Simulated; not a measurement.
# Ca4FSb2, PBE: a self-consistent calculation at fixed positions

Program: an electronic-structure code (development build), plane waves with its own PAW datasets. The cell is a known structure type with other elements put in, then strained and with its atoms displaced. It was generated, and needn't be a real material.

## Input

Lengths are in Å, energies in eV and positions fractional. Keys for the starting density, mixing and convergence are left out.

```yaml
crystal:
  lattice:
    - [0.030713, 4.733727, -0.029861]
    - [4.692039, 0.030713, 0.010918]
    - [2.342302, 2.434389, -8.019052]
  atoms:
    - { symbol: Ca, position: [0.510685, 0.993256, 0.995658] }
    - { symbol: Ca, position: [0.993957, 0.530198, 0.978093] }
    - { symbol: Ca, position: [0.347917, 0.334347, 0.344767] }
    - { symbol: Ca, position: [0.649791, 0.664508, 0.678348] }
    - { symbol: F, position: [0.492799, 0.502335, 0.012091] }
    - { symbol: Sb, position: [0.160962, 0.13064, 0.723614] }
    - { symbol: Sb, position: [0.83702, 0.865217, 0.286429] }
kpoints:
  mp_grid: { grid: [4, 4, 3], shift: [0.0, 0.0, 0.0] }
magnetization:
  spin_polarized: false
scf:
  occupations: { method: fermi_dirac }
  lower_state_search: "off"
hamiltonian:
  pseudopotentials: { kind: paw }
  xc: pbe
basis:
  ecutwfc: 420
```

## Result

- Free energy: -21051.8821 eV per cell, -3007.4117 eV per atom (its zero depends on the PAW datasets)
- Energy extrapolated to zero smearing: -21051.8093 eV per cell
- Valence electrons: 77
- k-points at the start of the run: 26
- Spin: not polarised

Electrons near each atom are the smooth valence density's integral over a sphere (radii in Å: Ca 1.40, F 0.96, Sb 1.40). The spheres may overlap, only waves up to 11 Å⁻¹ are summed, and the values aren't ionic charges.

| Atom | Electrons |
|---|---|
| Ca 1 | 8.60 |
| Ca 2 | 8.60 |
| Ca 3 | 8.41 |
| Ca 4 | 8.46 |
| F 5 | 6.73 |
| Sb 6 | 13.27 |
| Sb 7 | 13.21 |

Long-wave Fourier components of the smooth valence density, as its integral over the cell times exp(-iG·r), in electrons:

| h k l | d, Å | Re | Im |
|---|---|---|---|
| 0 0 1 | 8.009 | 10.2 | 1.78 |
| 1 0 1 | 4.555 | 4.91 | 1.74 |
| 1 0 0 | 4.523 | -2.39 | 0.54 |
| 0 1 0 | 4.508 | 2.29 | 2.01 |
| 0 1 1 | 4.497 | 0.59 | 1.70 |
| 0 0 2 | 4.005 | -7.63 | 3.62 |
| 1 0 2 | 3.565 | -10.0 | 1.88 |
| 0 1 -1 | 3.533 | -10.2 | 1.98 |
| 1 0 -1 | 3.519 | -12.2 | -0.46 |
| 0 1 2 | 3.516 | -11.5 | 0.18 |
| 1 1 1 | 3.354 | 24.9 | -1.18 |
| 1 -1 0 | 3.311 | 24.6 | -0.45 |
| 1 1 2 | 3.100 | -14.8 | -0.56 |
| 1 1 0 | 3.087 | -15.6 | 1.01 |

This state isn't known to be the ground state.
